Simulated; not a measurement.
# Pt2Si2Tm, r2SCAN: a self-consistent calculation at fixed positions

Program: an electronic-structure code (development build), plane waves with its own PAW datasets. The cell is strained, with displaced atoms. It was generated, and needn't be a real material.

## Input

Lengths are in Å, energies in eV and positions fractional. Keys for the starting density, mixing and convergence are left out.

```yaml
crystal:
  lattice:
    - [-0.006393, 4.172648, -0.005236]
    - [4.155666, -0.006393, -0.007292]
    - [2.083363, 2.089393, -4.948401]
  atoms:
    - { symbol: Pt, position: [0.76479, 0.240911, 0.517461] }
    - { symbol: Pt, position: [0.216601, 0.676447, 0.57412] }
    - { symbol: Si, position: [0.380567, 0.333263, 0.28099] }
    - { symbol: Si, position: [0.633374, 0.673203, 0.726153] }
    - { symbol: Tm, position: [0.056701, 0.997082, 0.966194] }
kpoints:
  mp_grid: { grid: [5, 5, 4], shift: [0.0, 0.5, 0.5] }
magnetization:
  spin_polarized: false
scf:
  occupations: { method: fermi_dirac, width: 0.0635 }
  lower_state_search: standard
hamiltonian:
  pseudopotentials: { kind: paw }
  xc: r2scan
basis:
  ecutwfc: 500
```

## Result

- Free energy: -39277.2892 eV per cell, -7855.4578 eV per atom (its zero depends on the PAW datasets)
- Energy extrapolated to zero smearing: -39277.2081 eV per cell
- Valence electrons: 67
- k-points at the start of the run: 50
- Spin: not polarised

Electrons near each atom are the smooth valence density's integral over a sphere (radii in Å: Pt 1.40, Si 1.40, Tm 1.40). The spheres may overlap, only waves up to 11 Å⁻¹ are summed, and the values aren't ionic charges.

| Atom | Electrons |
|---|---|
| Pt 1 | 17.49 |
| Pt 2 | 17.52 |
| Si 3 | 3.64 |
| Si 4 | 4.47 |
| Tm 5 | 20.93 |

Long-wave Fourier components of the smooth valence density, as its integral over the cell times exp(-iG·r), in electrons:

| h k l | d, Å | Re | Im |
|---|---|---|---|
| 0 0 1 | 4.942 | -9.70 | 12.5 |
| 1 0 1 | 3.848 | 16.2 | -2.59 |
| 1 0 0 | 3.841 | 18.1 | -5.91 |
| 0 1 1 | 3.836 | 15.1 | 4.19 |
| 0 1 0 | 3.826 | 10.9 | -0.99 |
| 1 -1 0 | 2.949 | -4.57 | -1.42 |
| 1 1 1 | 2.940 | -3.65 | -2.81 |
| 1 0 2 | 2.589 | 12.1 | 2.81 |
| 0 1 2 | 2.586 | 16.6 | 5.21 |
| 1 0 -1 | 2.583 | 7.43 | -9.84 |
| 0 1 -1 | 2.577 | 21.0 | 0.81 |
| 1 -1 -1 | 2.533 | 29.8 | -6.33 |
| 1 -1 1 | 2.532 | 29.0 | -10.6 |
| 1 1 2 | 2.531 | 31.6 | -3.35 |

This state isn't known to be the ground state.
